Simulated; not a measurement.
# Rh2PbMn, a composed functional: a self-consistent calculation at fixed positions

Program: an electronic-structure code (development build), plane waves with its own PAW datasets. The cell is strained, with displaced atoms. It was generated, and needn't be a real material.

## Input

Lengths are in Å, energies in eV and positions fractional. Keys for the starting density, mixing and convergence are left out.

```yaml
crystal:
  lattice:
    - [0.038666, 3.086242, 3.133136]
    - [3.156493, 0.033513, 3.13829]
    - [3.196488, 3.13139, -0.006482]
  atoms:
    - { symbol: Rh, position: [0.229628, 0.227435, 0.271688], spin: 1.0 }
    - { symbol: Rh, position: [0.717662, 0.769787, 0.754852], spin: 1.0 }
    - { symbol: Pb, position: [0.529056, 0.53954, 0.505008] }
    - { symbol: Mn, position: [0.999244, 0.037243, 0.964289], spin: 4.5 }
kpoints:
  mp_grid: { grid: [3, 3, 3], shift: [0, 0, 0] }
magnetization:
  spin_polarized: true
scf:
  occupations: { method: fermi_dirac }
hamiltonian:
  pseudopotentials: { kind: paw }
  xc: { preset: r2scan0, exx: 0.066 }
basis:
  ecutwfc: 500
```

## Result

The hybrid ran on the mesh above. Its free energy and density were then corrected to a 5×5×5 mesh, by adding the change that an r2SCAN run showed between the two meshes.

- Free energy: -28653.7714 eV per cell, -7163.4429 eV per atom (its zero depends on the PAW datasets)
- Valence electrons: 63
- k-points at the start of the run: 14
- Spin: collinear
- Total spin moment of the cell: about 4.9 μB

Electrons near each atom are the smooth valence density's integral over a sphere (radii in Å: Rh 1.40, Pb 1.40, Mn 1.40). The spheres may overlap, only waves up to 11 Å⁻¹ are summed, and the values aren't ionic charges. The spin moments are the program's own, from other spheres that don't overlap.

| Atom | Electrons | Spin moment, μB |
|---|---|---|
| Rh 1 | 16.56 | 0.30 |
| Rh 2 | 16.52 | 0.31 |
| Pb 3 | 12.51 | -0.01 |
| Mn 4 | 14.37 | 4.02 |

Long-wave Fourier components of the smooth valence density, as its integral over the cell times exp(-iG·r), in electrons:

| h k l | d, Å | Re | Im |
|---|---|---|---|
| 0 0 1 | 3.648 | 0.94 | 2.96 |
| 1 1 1 | 3.638 | 2.45 | 3.80 |
| 0 1 0 | 3.587 | 5.81 | -0.46 |
| 1 0 0 | 3.579 | 1.81 | 1.48 |
| 0 1 1 | 3.156 | -4.08 | -0.62 |
| 1 1 0 | 3.139 | -4.41 | -9.64 |
| 1 0 1 | 3.091 | -4.10 | -1.05 |
| 1 1 2 | 2.237 | 28.3 | -0.48 |
| 1 0 -1 | 2.226 | 28.3 | 1.27 |
| 1 2 1 | 2.225 | 27.2 | -3.74 |
| 0 1 -1 | 2.207 | 27.4 | -3.33 |
| 2 1 1 | 2.198 | 27.0 | 0.91 |
| 1 -1 0 | 2.181 | 27.6 | 4.59 |
| 0 1 2 | 1.913 | 2.93 | 2.80 |

This state isn't known to be the ground state.
